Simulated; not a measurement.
# Ni9Er2, r2SCAN: a self-consistent calculation at fixed positions

Program: an electronic-structure code (development build), plane waves with its own PAW datasets. The cell is a crystal's, with a point defect. It was generated, and needn't be a real material.

## Input

Lengths are in Å, energies in eV and positions fractional. Keys for the starting density, mixing and convergence are left out.

```yaml
crystal:
  lattice:
    - [4.847463, 0.025887, 0.013375]
    - [-2.39039, 4.234697, 4.010303]
    - [2.412235, -4.234533, 4.023505]
  atoms:
    - { symbol: Ni, position: [0.347497, 0.839693, 0.187969] }
    - { symbol: Ni, position: [0.322254, 0.331595, 0.645127] }
    - { symbol: Ni, position: [0.61389, 0.665852, 0.351678] }
    - { symbol: Ni, position: [0.634318, 0.159746, 0.815423] }
    - { symbol: Er, position: [0.048988, 0.982571, 0.969953] }
    - { symbol: Er, position: [0.055281, 0.50031, 0.475112] }
    - { symbol: Ni, position: [0.479763, 0.242951, 0.245039] }
    - { symbol: Ni, position: [0.492763, 0.735777, 0.772543] }
    - { symbol: Ni, position: [0.507971, 0.491714, 0.998372] }
    - { symbol: Ni, position: [0.02651, 0.497232, 0.979093] }
    - { symbol: Ni, position: [0.029646, 0.994709, 0.491167] }
kpoints:
  mp_grid: { grid: [4, 3, 3], shift: [0.0, 0.0, 0.5] }
magnetization:
  spin_polarized: false
scf:
  occupations: { method: fermi_dirac, width: 0.0363 }
  lower_state_search: standard
hamiltonian:
  pseudopotentials: { kind: paw }
  xc: r2scan
basis:
  ecutwfc: 500
```

## Result

- Free energy: -76799.5040 eV per cell, -6981.7731 eV per atom (its zero depends on the PAW datasets)
- Energy extrapolated to zero smearing: -76799.3657 eV per cell
- Valence electrons: 206
- k-points at the start of the run: 19
- Spin: not polarised

Electrons near each atom are the smooth valence density's integral over a sphere (radii in Å: Ni 1.38, Er 1.40). The spheres may overlap, only waves up to 11 Å⁻¹ are summed, and the values aren't ionic charges.

| Atom | Electrons |
|---|---|
| Ni 1 | 17.85 |
| Ni 2 | 17.85 |
| Ni 3 | 17.78 |
| Ni 4 | 17.70 |
| Er 5 | 20.03 |
| Er 6 | 20.16 |
| Ni 7 | 17.81 |
| Ni 8 | 17.84 |
| Ni 9 | 17.92 |
| Ni 10 | 17.79 |
| Ni 11 | 17.71 |

Long-wave Fourier components of the smooth valence density, as its integral over the cell times exp(-iG·r), in electrons:

| h k l | d, Å | Re | Im |
|---|---|---|---|
| 0 0 1 | 5.837 | 12.1 | 1.54 |
| 0 1 0 | 5.837 | -16.2 | 1.40 |
| 0 1 -1 | 4.247 | -11.2 | 0.90 |
| 1 0 0 | 4.229 | -20.8 | -23.5 |
| 1 -1 1 | 4.191 | -36.0 | -7.68 |
| 1 0 1 | 4.160 | -18.6 | 8.29 |
| 1 -1 0 | 4.140 | 16.1 | 0.95 |
| 0 1 1 | 4.017 | 17.5 | 2.98 |
| 1 1 0 | 2.986 | 12.3 | 0.39 |
| 1 0 -1 | 2.978 | -8.85 | -0.49 |
| 1 -1 2 | 2.959 | 17.4 | -4.76 |
| 1 -2 1 | 2.951 | -4.95 | -0.81 |
| 1 1 1 | 2.920 | 8.39 | -2.47 |
| 0 0 2 | 2.918 | 14.4 | 18.2 |

This state isn't known to be the ground state.
